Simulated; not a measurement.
# Cu4Pb2O4, LDA: a self-consistent calculation at fixed positions

Program: an electronic-structure code (development build), plane waves with its own PAW datasets. The cell matches entry 1535315 of the Crystallography Open Database, at 1.044 times its volume per atom.

## Input

Lengths are in Å, energies in eV and positions fractional. Keys for the starting density, mixing and convergence are left out.

```yaml
crystal:
  lattice:
    - [4.17035677, 4.20428768, 0.0]
    - [4.17035677, -4.20428768, 0.0]
    - [4.13145542, 0.0, -4.4896116]
  atoms:
    - { symbol: Cu, position: [0.0, 0.0, 0.0] }
    - { symbol: Cu, position: [0.0, 0.0, 0.5] }
    - { symbol: Pb, position: [0.3725, 0.6275, 0.75] }
    - { symbol: Pb, position: [0.6275, 0.3725, 0.25] }
    - { symbol: O, position: [0.3541, 0.9875, 0.7899] }
    - { symbol: O, position: [0.0125, 0.6459, 0.7101] }
    - { symbol: O, position: [0.6459, 0.0125, 0.2101] }
    - { symbol: O, position: [0.9875, 0.3541, 0.2899] }
    - { symbol: Cu, position: [0.5, 0.0, 0.0] }
    - { symbol: Cu, position: [0.0, 0.5, 0.5] }
kpoints:
  mp_grid: { grid: [4, 4, 4], shift: [0.5, 0.5, 0.5] }
magnetization:
  spin_polarized: false
scf:
  occupations: { method: cold, width: 0.2229 }
  lower_state_search: "off"
hamiltonian:
  pseudopotentials: { kind: paw }
  xc: lda
basis:
  ecutwfc: 420
```

## Result

- Free energy: -51644.7542 eV per cell, -5164.4754 eV per atom (its zero depends on the PAW datasets)
- Energy extrapolated to zero smearing: -51644.7542 eV per cell
- Valence electrons: 128
- k-points at the start of the run: 20
- Spin: not polarised

Electrons near each atom are the smooth valence density's integral over a sphere (radii in Å: Cu 1.40, Pb 1.40, O 0.95). The spheres may overlap, only waves up to 11 Å⁻¹ are summed, and the values aren't ionic charges.

| Atom | Electrons |
|---|---|
| Cu 1 | 18.80 |
| Cu 2 | 18.80 |
| Pb 3 | 11.93 |
| Pb 4 | 11.93 |
| O 5 | 5.63 |
| O 6 | 5.63 |
| O 7 | 5.63 |
| O 8 | 5.63 |
| Cu 9 | 18.84 |
| Cu 10 | 18.84 |

Long-wave Fourier components of the smooth valence density, as the integral over the cell of the density times exp(-iG·r), in electrons:

| h k l | d, Å | Re | Im |
|---|---|---|---|
| 0 1 0 | 4.957 | 23.3 | 0.00 |
| 1 0 0 | 4.957 | 23.3 | 0.00 |
| 0 1 1 | 4.929 | 13.9 | 0.00 |
| 1 0 1 | 4.929 | -13.9 | 0.00 |
| 1 -1 0 | 4.204 | -14.4 | 0.00 |
| 1 -1 1 | 3.069 | -2.31 | 0.00 |
| 1 -1 -1 | 3.069 | 2.31 | 0.00 |
| 1 1 0 | 3.069 | 5.49 | 0.00 |
| 1 1 2 | 3.042 | 0.48 | 0.00 |
| 0 2 1 | 2.961 | 24.3 | 0.00 |
| 2 0 1 | 2.961 | -24.3 | 0.00 |
| 0 1 -1 | 2.678 | 46.9 | 0.00 |
| 1 0 -1 | 2.678 | -46.9 | 0.00 |
| 0 1 2 | 2.665 | 36.6 | 0.00 |

This state isn't known to be the ground state.
